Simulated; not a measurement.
# Ta2Se4Pb2Ga, PBE0: a self-consistent calculation at fixed positions

Program: an electronic-structure code (development build), plane waves with its own PAW datasets. The cell is a crystal's, with a point defect. It was generated, and needn't be a real material.

## Input

Lengths are in Å, energies in eV and positions fractional. Keys for the starting density, mixing and convergence are left out.

```yaml
crystal:
  lattice:
    - [5.325007, 3.136958, 0.003784]
    - [-1.785672, 3.155438, 0.026343]
    - [3.524681, 0.055738, 9.422674]
  atoms:
    - { symbol: Ta, position: [0.395145, 0.248812, 0.515128] }
    - { symbol: Ta, position: [0.894546, 0.737484, 0.493385] }
    - { symbol: Se, position: [0.382546, 0.705992, 0.335295] }
    - { symbol: Se, position: [0.882556, 0.084189, 0.271627] }
    - { symbol: Se, position: [0.119285, 0.913837, 0.690192] }
    - { symbol: Se, position: [0.681272, 0.34124, 0.668799] }
    - { symbol: Pb, position: [0.971533, 0.999042, 0.00537] }
    - { symbol: Pb, position: [0.483686, 0.410436, 0.990626] }
    - { symbol: Ga, position: [0.116854, 0.544556, 0.14475] }
kpoints:
  mp_grid: { grid: [2, 4, 1], shift: [0, 0, 0] }
magnetization:
  spin_polarized: false
scf:
  occupations: { method: fermi_dirac }
hamiltonian:
  pseudopotentials: { kind: paw }
  xc: pbe0
total_charge: 2
basis:
  ecutwfc: 420
```

## Result

The hybrid ran on the mesh above. Its free energy and density were then corrected to a 3×5×2 mesh, by adding the change that a PBE run showed between the two meshes.

- Free energy: -69362.4130 eV per cell, -7706.9348 eV per atom (its zero depends on the PAW datasets)
- Valence electrons: 129
- k-points at the start of the run: 6
- Spin: not polarised

Electrons near each atom are the smooth valence density's integral over a sphere (radii in Å: Ta 1.40, Se 1.40, Pb 1.40, Ga 1.40). The spheres may overlap, only waves up to 11 Å⁻¹ are summed, and the values aren't ionic charges.

| Atom | Electrons |
|---|---|
| Ta 1 | 10.84 |
| Ta 2 | 10.77 |
| Se 3 | 15.07 |
| Se 4 | 15.23 |
| Se 5 | 15.00 |
| Se 6 | 15.10 |
| Pb 7 | 12.08 |
| Pb 8 | 11.95 |
| Ga 9 | 12.49 |

Long-wave Fourier components of the smooth valence density, as its integral over the cell times exp(-iG·r), in electrons:

| h k l | d, Å | Re | Im |
|---|---|---|---|
| 0 0 1 | 9.433 | -13.3 | -9.46 |
| 1 0 1 | 5.874 | 2.06 | -8.79 |
| 1 0 0 | 5.871 | 12.8 | -3.66 |
| 0 0 2 | 4.717 | 0.60 | -16.4 |
| 1 0 2 | 4.410 | -9.44 | -16.7 |
| 1 0 -1 | 4.405 | 13.4 | 2.36 |
| 0 1 0 | 3.570 | 2.28 | -0.24 |
| 0 1 -1 | 3.550 | -14.6 | -8.54 |
| 1 0 3 | 3.222 | -19.8 | 2.23 |
| 1 0 -2 | 3.219 | -10.4 | 12.3 |
| 0 1 1 | 3.161 | 5.51 | -1.78 |
| 1 1 0 | 3.151 | 42.7 | 16.9 |
| 0 0 3 | 3.144 | 30.8 | 2.55 |
| 0 1 -2 | 3.120 | 2.10 | -9.45 |

This state isn't known to be the ground state.
